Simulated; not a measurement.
# RePtO6Sr2, r2SCAN: a self-consistent calculation at fixed positions

Program: an electronic-structure code (development build), plane waves with its own PAW datasets. The cell is a known structure type with other elements put in, at an estimated volume. It was generated, and needn't be a real material.

## Input

Lengths are in Å, energies in eV and positions fractional. Keys for the starting density, mixing and convergence are left out.

```yaml
crystal:
  lattice:
    - [0.0, 5.56893481, 0.0]
    - [5.56893481, 0.0, 0.0]
    - [2.78446741, 2.78446741, -3.97589503]
  atoms:
    - { symbol: Re, position: [0.5, 0.5, 0.0] }
    - { symbol: Pt, position: [0.0, 0.0, 0.0] }
    - { symbol: O, position: [0.2277, 0.2861, 0.0] }
    - { symbol: O, position: [0.2861, 0.7723, 0.0] }
    - { symbol: O, position: [0.7723, 0.7139, 0.0] }
    - { symbol: O, position: [0.7139, 0.2277, 0.0] }
    - { symbol: O, position: [0.2571, 0.2571, 0.4858] }
    - { symbol: O, position: [0.7429, 0.7429, 0.5142] }
    - { symbol: Sr, position: [0.75, 0.25, 0.5] }
    - { symbol: Sr, position: [0.25, 0.75, 0.5] }
kpoints:
  mp_grid: { grid: [4, 4, 5], shift: [0.5, 0.5, 0.0] }
magnetization:
  spin_polarized: false
scf:
  occupations: { method: fermi_dirac }
  lower_state_search: "off"
hamiltonian:
  pseudopotentials: { kind: paw }
  xc: r2scan
basis:
  ecutwfc: 500
```

## Result

- Free energy: -33942.5470 eV per cell, -3394.2547 eV per atom (its zero depends on the PAW datasets)
- Energy extrapolated to zero smearing: -33942.4121 eV per cell
- Valence electrons: 89
- k-points at the start of the run: 40
- Spin: not polarised

Electrons near each atom are the smooth valence density's integral over a sphere (radii in Å: Re 1.40, Pt 1.40, O 0.95, Sr 1.40). The spheres may overlap, only waves up to 11 Å⁻¹ are summed, and the values aren't ionic charges.

| Atom | Electrons |
|---|---|
| Re 1 | 14.69 |
| Pt 2 | 17.43 |
| O 3 | 5.81 |
| O 4 | 5.81 |
| O 5 | 5.81 |
| O 6 | 5.81 |
| O 7 | 5.80 |
| O 8 | 5.80 |
| Sr 9 | 8.04 |
| Sr 10 | 8.04 |

Long-wave Fourier components of the smooth valence density, as its integral over the cell times exp(-iG·r), in electrons:

| h k l | d, Å | Re | Im |
|---|---|---|---|
| 0 1 0 | 4.561 | 1.61 | 0.00 |
| 0 1 1 | 4.561 | 1.61 | 0.00 |
| 1 0 0 | 4.561 | 1.61 | 0.00 |
| 1 0 1 | 4.561 | 1.61 | 0.00 |
| 0 0 1 | 3.976 | 21.5 | 0.00 |
| 1 1 1 | 3.938 | 20.7 | 0.00 |
| 1 -1 0 | 3.938 | 20.7 | 0.00 |
| 1 1 0 | 2.798 | 16.9 | 0.00 |
| 1 1 2 | 2.798 | 16.9 | 0.00 |
| 1 -1 1 | 2.798 | 16.9 | 0.00 |
| 1 -1 -1 | 2.798 | 16.9 | 0.00 |
| 0 2 1 | 2.784 | 18.5 | 0.00 |
| 2 0 1 | 2.784 | 18.5 | 0.00 |
| 0 1 2 | 2.393 | 2.66 | 0.00 |

This state isn't known to be the ground state.
